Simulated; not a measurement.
# Ti2O4, a composed functional: a self-consistent calculation at fixed positions

Program: an electronic-structure code (development build), plane waves with its own PAW datasets. The cell is strained, with displaced atoms. It was generated, and needn't be a real material.

## Input

Lengths are in Å, energies in eV and positions fractional. Keys for the starting density, mixing and convergence are left out.

```yaml
crystal:
  lattice:
    - [-1.90150436, 1.95651479, 4.83470519]
    - [1.90129484, -1.84007032, 4.78833799]
    - [1.8960261, 1.83459206, -4.78842126]
  atoms:
    - { symbol: Ti, position: [0.99308604, 0.00192279, 0.00155762], spin: 1.0 }
    - { symbol: Ti, position: [0.72867425, 0.25503713, 0.4841023], spin: 1.0 }
    - { symbol: O, position: [0.17588402, 0.17827875, 0.99880433], spin: 0.0 }
    - { symbol: O, position: [0.94515807, 0.42863626, 0.50788896], spin: 0.0 }
    - { symbol: O, position: [0.5664451, 0.0615326, 0.48168425], spin: 0.0 }
    - { symbol: O, position: [0.81902264, 0.84745952, 0.00769804], spin: 0.0 }
kpoints:
  mp_grid: { grid: [3, 3, 4], shift: [0, 0, 0] }
magnetization:
  spin_polarized: true
scf:
  occupations: { method: fermi_dirac }
hamiltonian:
  pseudopotentials: { kind: paw }
  xc:
    exchange: pbe
    correlation: pbe
    exx: [{ coeff: 0.298, omega: 1.067 }, { coeff: 0.078 }]
basis:
  ecutwfc: 420
```

## Result

The hybrid ran on the mesh above. Its free energy and density were then corrected to a 5×5×7 mesh, by adding the change that a PBE run showed between the two meshes.

- Free energy: -7271.4311 eV per cell, -1211.9052 eV per atom (its zero depends on the PAW datasets)
- Valence electrons: 48
- k-points at the start of the run: 19
- Spin: collinear, with every site's spin moment under 0.01 μB

Electrons near each atom are the smooth valence density's integral over a sphere (radii in Å: Ti 1.40, O 0.95). The spheres may overlap, only waves up to 11 Å⁻¹ are summed, and the values aren't ionic charges.

| Atom | Electrons |
|---|---|
| Ti 1 | 13.13 |
| Ti 2 | 12.58 |
| O 3 | 5.90 |
| O 4 | 5.90 |
| O 5 | 5.92 |
| O 6 | 6.00 |

Long-wave Fourier components of the smooth valence density, as its integral over the cell times exp(-iG·r), in electrons:

| h k l | d, Å | Re | Im |
|---|---|---|---|
| 1 1 -1 | 4.811 | 0.66 | 0.36 |
| 1 0 0 | 3.556 | 11.4 | 12.0 |
| 0 1 0 | 3.532 | 12.8 | -12.5 |
| 1 0 -1 | 3.532 | 12.0 | -11.8 |
| 0 1 -1 | 3.498 | 13.7 | 12.2 |
| 1 -1 0 | 2.687 | 0.05 | 0.68 |
| 0 0 1 | 2.679 | 0.07 | -1.15 |
| 2 1 -1 | 2.478 | -0.40 | 2.30 |
| 1 2 -1 | 2.450 | -1.65 | -0.41 |
| 2 1 -2 | 2.450 | -2.76 | -0.97 |
| 1 2 -2 | 2.419 | -2.19 | 2.78 |
| 2 2 -2 | 2.405 | 7.63 | 0.84 |
| 2 0 -1 | 2.363 | 1.72 | 1.81 |
| 1 1 0 | 2.358 | 2.16 | 1.09 |

This state isn't known to be the ground state.
